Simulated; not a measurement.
# SmS2Rb, PBE +U: a self-consistent calculation at fixed positions

Program: an electronic-structure code (development build), plane waves with its own PAW datasets. The cell is strained, with displaced atoms. It was generated, and needn't be a real material.

## Input

Lengths are in Å, energies in eV and positions fractional. Keys for the starting density, mixing and convergence are left out.

```yaml
crystal:
  lattice:
    - [1.98512, 3.390527, 0.045527]
    - [-2.075513, 3.442716, 0.043809]
    - [0.033294, -2.1828, 7.518363]
  atoms:
    - { symbol: Sm, position: [0.53775, 0.533304, 0.504074] }
    - { symbol: S, position: [0.270317, 0.235149, 0.709886] }
    - { symbol: S, position: [0.695318, 0.730753, 0.271008] }
    - { symbol: Rb, position: [0.088417, 0.997629, 0.009875] }
kpoints:
  mp_grid: { grid: [5, 5, 3], shift: [0.0, 0.0, 0.5] }
magnetization:
  spin_polarized: true
scf:
  occupations: { method: fermi_dirac }
hamiltonian:
  pseudopotentials: { kind: paw }
  xc: pbe
  hubbard:
    projectors: all-electron-ortho-atomic
    sites: [{ species: Sm, l: f, u_eff: 6.0 }]
basis:
  ecutwfc: 420
```

## Result

- Free energy: -13320.8105 eV per cell, -3330.2026 eV per atom (its zero depends on the PAW datasets)
- Energy extrapolated to zero smearing: -13320.8103 eV per cell
- Valence electrons: 37
- k-points at the start of the run: 38
- Spin: collinear
- Total spin moment of the cell: about 5.0 μB

Electrons near each atom are the smooth valence density's integral over a sphere (radii in Å: Sm 1.40, S 1.32, Rb 1.40). The spheres may overlap, only waves up to 11 Å⁻¹ are summed, and the values aren't ionic charges. The spin moments are the program's own, from other spheres that don't overlap.

| Atom | Electrons | Spin moment, μB |
|---|---|---|
| Sm 1 | 13.65 | 4.95 |
| S 2 | 5.41 | -0.05 |
| S 3 | 5.47 | -0.05 |
| Rb 4 | 7.55 | 0.00 |

Eigenvalues of the Hubbard occupation matrices (spin up; spin down):

- Sm 1 4f: 0.02 0.06 1.00 1.00 1.00 1.00 1.00; 0.00 0.00 0.00 0.00 0.01 0.01 0.02

Long-wave Fourier components of the smooth valence density, as its integral over the cell times exp(-iG·r), in electrons:

| h k l | d, Å | Re | Im |
|---|---|---|---|
| 0 0 1 | 7.546 | -8.43 | -0.25 |
| 0 0 2 | 3.773 | 8.76 | -2.01 |
| 0 1 0 | 3.495 | -4.69 | 2.11 |
| 1 0 0 | 3.418 | -6.75 | -0.45 |
| 1 1 -1 | 3.364 | -1.59 | 2.12 |
| 0 1 -1 | 3.359 | 7.80 | -1.70 |
| 1 1 0 | 3.293 | 6.50 | -7.80 |
| 1 0 -1 | 3.288 | 7.57 | -4.46 |
| 0 1 1 | 3.012 | 17.9 | -1.28 |
| 1 0 1 | 2.965 | 16.9 | -3.66 |
| 1 1 -2 | 2.891 | 15.2 | -4.38 |
| 0 1 -2 | 2.768 | -2.27 | 1.74 |
| 1 1 1 | 2.761 | -4.19 | 1.50 |
| 1 0 -2 | 2.726 | -1.71 | -0.12 |

This state isn't known to be the ground state. An open f shell has many self-consistent states, and a run often ends in a higher one.
